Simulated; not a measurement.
# F8Fe2Y2, a composed functional: a self-consistent calculation at fixed positions

Program: an electronic-structure code (development build), plane waves with its own PAW datasets. The cell is a known structure type with other elements put in, at an estimated volume. It was generated, and needn't be a real material.

## Input

Lengths are in Å, energies in eV and positions fractional. Keys for the starting density, mixing and convergence are left out.

```yaml
crystal:
  lattice:
    - [0.0, 5.21948629, 0.0]
    - [5.21948629, 0.0, 0.0]
    - [2.60974263, 2.60974263, -5.27911529]
  atoms:
    - { symbol: F, position: [0.119, 0.3324, 0.914] }
    - { symbol: F, position: [0.8324, 0.967, 0.414] }
    - { symbol: F, position: [0.467, 0.7536, 0.914] }
    - { symbol: F, position: [0.2536, 0.619, 0.414] }
    - { symbol: F, position: [0.881, 0.6676, 0.086] }
    - { symbol: F, position: [0.1676, 0.033, 0.586] }
    - { symbol: F, position: [0.533, 0.2464, 0.086] }
    - { symbol: F, position: [0.7464, 0.381, 0.586] }
    - { symbol: Fe, position: [0.875, 0.625, 0.75] }
    - { symbol: Fe, position: [0.125, 0.375, 0.25] }
    - { symbol: "Y", position: [0.375, 0.125, 0.75] }
    - { symbol: "Y", position: [0.625, 0.875, 0.25] }
kpoints:
  mp_grid: { grid: [4, 4, 4], shift: [0.0, 0.0, 0.5] }
magnetization:
  spin_polarized: false
scf:
  occupations: { method: fermi_dirac, width: 0.0496 }
  lower_state_search: "off"
hamiltonian:
  pseudopotentials: { kind: paw }
  xc: { exchange: { b88: 0.76, rpw86: 0.24 }, correlation: pbe }
basis:
  ecutwfc: 420
```

## Result

- Free energy: -23211.8427 eV per cell, -1934.3202 eV per atom (its zero depends on the PAW datasets)
- Energy extrapolated to zero smearing: -23211.7324 eV per cell
- Valence electrons: 110
- k-points at the start of the run: 12
- Spin: not polarised

Electrons near each atom are the smooth valence density's integral over a sphere (radii in Å: F 0.96, Fe 1.40, Y 1.40). The spheres may overlap, only waves up to 11 Å⁻¹ are summed, and the values aren't ionic charges.

| Atom | Electrons |
|---|---|
| F 1 | 6.78 |
| F 2 | 6.78 |
| F 3 | 6.78 |
| F 4 | 6.78 |
| F 5 | 6.78 |
| F 6 | 6.78 |
| F 7 | 6.78 |
| F 8 | 6.78 |
| Fe 9 | 15.33 |
| Fe 10 | 15.33 |
| Y 11 | 9.74 |
| Y 12 | 9.74 |

Long-wave Fourier components of the smooth valence density, as its integral over the cell times exp(-iG·r), in electrons:

| h k l | d, Å | Re | Im |
|---|---|---|---|
| 0 1 0 | 4.679 | -11.5 | 0.00 |
| 0 1 1 | 4.679 | -11.5 | 0.00 |
| 1 0 0 | 4.679 | 11.5 | 0.00 |
| 1 0 1 | 4.679 | -11.5 | 0.00 |
| 1 1 2 | 3.025 | 31.3 | 0.00 |
| 1 -1 1 | 3.025 | 31.3 | 0.00 |
| 1 -1 -1 | 3.025 | -31.3 | 0.00 |
| 1 1 0 | 3.025 | -31.3 | 0.00 |
| 0 1 2 | 2.918 | -2.16 | 0.00 |
| 0 1 -1 | 2.918 | -2.16 | 0.00 |
| 1 0 2 | 2.918 | 2.16 | 0.00 |
| 1 0 -1 | 2.918 | -2.16 | 0.00 |
| 0 0 2 | 2.640 | -11.7 | 0.00 |
| 0 2 1 | 2.610 | 0.70 | 0.00 |

This state isn't known to be the ground state.
